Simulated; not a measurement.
# Si8Se8Zr8, r2SCAN: a self-consistent calculation at fixed positions

Program: an electronic-structure code (development build), plane waves with its own PAW datasets. The cell is strained, with displaced atoms. It was generated, and needn't be a real material.

## Input

Lengths are in Å, energies in eV and positions fractional. Keys for the starting density, mixing and convergence are left out.

```yaml
crystal:
  lattice:
    - [7.129888, 3.673682, -0.058812]
    - [0.055791, 7.235782, 0.201561]
    - [3.366919, 0.260381, 8.196844]
  atoms:
    - { symbol: Si, position: [0.998173, 0.989319, 0.997458] }
    - { symbol: Si, position: [0.004038, 0.499158, 0.995675] }
    - { symbol: Si, position: [0.50557, 0.249713, 0.000896] }
    - { symbol: Si, position: [0.496202, 0.750524, 0.003221] }
    - { symbol: Si, position: [0.254782, 0.125158, 0.994812] }
    - { symbol: Si, position: [0.244014, 0.630496, 0.00178] }
    - { symbol: Si, position: [0.740688, 0.38308, 0.002809] }
    - { symbol: Si, position: [0.75613, 0.876765, 0.995127] }
    - { symbol: Se, position: [0.439606, 0.273209, 0.629941] }
    - { symbol: Se, position: [0.448499, 0.770519, 0.610977] }
    - { symbol: Se, position: [0.936449, 0.029348, 0.618638] }
    - { symbol: Se, position: [0.941457, 0.530579, 0.614418] }
    - { symbol: Se, position: [0.307375, 0.099036, 0.37638] }
    - { symbol: Se, position: [0.315445, 0.589763, 0.368286] }
    - { symbol: Se, position: [0.810325, 0.348035, 0.377604] }
    - { symbol: Se, position: [0.822523, 0.833705, 0.371212] }
    - { symbol: Zr, position: [0.127452, 0.445277, 0.25729] }
    - { symbol: Zr, position: [0.126932, 0.936272, 0.255108] }
    - { symbol: Zr, position: [0.624042, 0.183786, 0.250885] }
    - { symbol: Zr, position: [0.61548, 0.689739, 0.258648] }
    - { symbol: Zr, position: [0.118043, 0.191722, 0.738818] }
    - { symbol: Zr, position: [0.13137, 0.694457, 0.737466] }
    - { symbol: Zr, position: [0.622198, 0.440154, 0.74013] }
    - { symbol: Zr, position: [0.624333, 0.943944, 0.754291] }
kpoints:
  mp_grid: { grid: [3, 3, 2], shift: [0.5, 0.0, 0.5] }
magnetization:
  spin_polarized: false
scf:
  occupations: { method: fermi_dirac, width: 0.0135 }
  lower_state_search: "off"
hamiltonian:
  pseudopotentials: { kind: paw }
  xc: r2scan
basis:
  ecutwfc: 500
```

## Result

- Free energy: -82524.6062 eV per cell, -3438.5253 eV per atom (its zero depends on the PAW datasets)
- Energy extrapolated to zero smearing: -82524.6038 eV per cell
- Valence electrons: 256
- k-points at the start of the run: 9
- Spin: not polarised

Electrons near each atom are the smooth valence density's integral over a sphere (radii in Å: Si 1.40, Se 1.40, Zr 1.40). The spheres may overlap, only waves up to 11 Å⁻¹ are summed, and the values aren't ionic charges.

| Atom | Electrons |
|---|---|
| Si 1 | 3.65 |
| Si 2 | 3.59 |
| Si 3 | 3.69 |
| Si 4 | 3.68 |
| Si 5 | 3.60 |
| Si 6 | 3.68 |
| Si 7 | 3.64 |
| Si 8 | 3.70 |
| Se 9 | 15.31 |
| Se 10 | 15.32 |
| Se 11 | 15.33 |
| Se 12 | 15.30 |
| Se 13 | 15.33 |
| Se 14 | 15.36 |
| Se 15 | 15.29 |
| Se 16 | 15.30 |
| Zr 17 | 10.19 |
| Zr 18 | 10.16 |
| Zr 19 | 10.15 |
| Zr 20 | 10.14 |
| Zr 21 | 10.10 |
| Zr 22 | 10.13 |
| Zr 23 | 10.14 |
| Zr 24 | 10.19 |

Long-wave Fourier components of the smooth valence density, as the integral over the cell of the density times exp(-iG·r), in electrons:

| h k l | d, Å | Re | Im |
|---|---|---|---|
| 0 0 1 | 8.261 | -62.6 | -2.12 |
| 1 0 0 | 6.630 | -0.33 | -0.29 |
| 1 0 1 | 6.415 | -3.31 | -0.38 |
| 0 1 0 | 6.362 | -1.39 | 1.01 |
| 1 1 0 | 6.329 | 0.78 | 1.34 |
| 1 1 1 | 5.663 | -0.02 | 2.54 |
| 0 1 -1 | 5.369 | -0.36 | -2.02 |
| 0 1 1 | 4.766 | 4.57 | 0.91 |
| 1 1 -1 | 4.561 | 0.86 | 2.46 |
| 1 0 -1 | 4.449 | -0.36 | 0.53 |
| 1 0 2 | 4.258 | 2.12 | 1.97 |
| 0 0 2 | 4.130 | -43.8 | -0.21 |
| 2 1 1 | 3.958 | 2.17 | -1.30 |
| 1 1 2 | 3.872 | -0.87 | -6.42 |

This state isn't known to be the ground state.
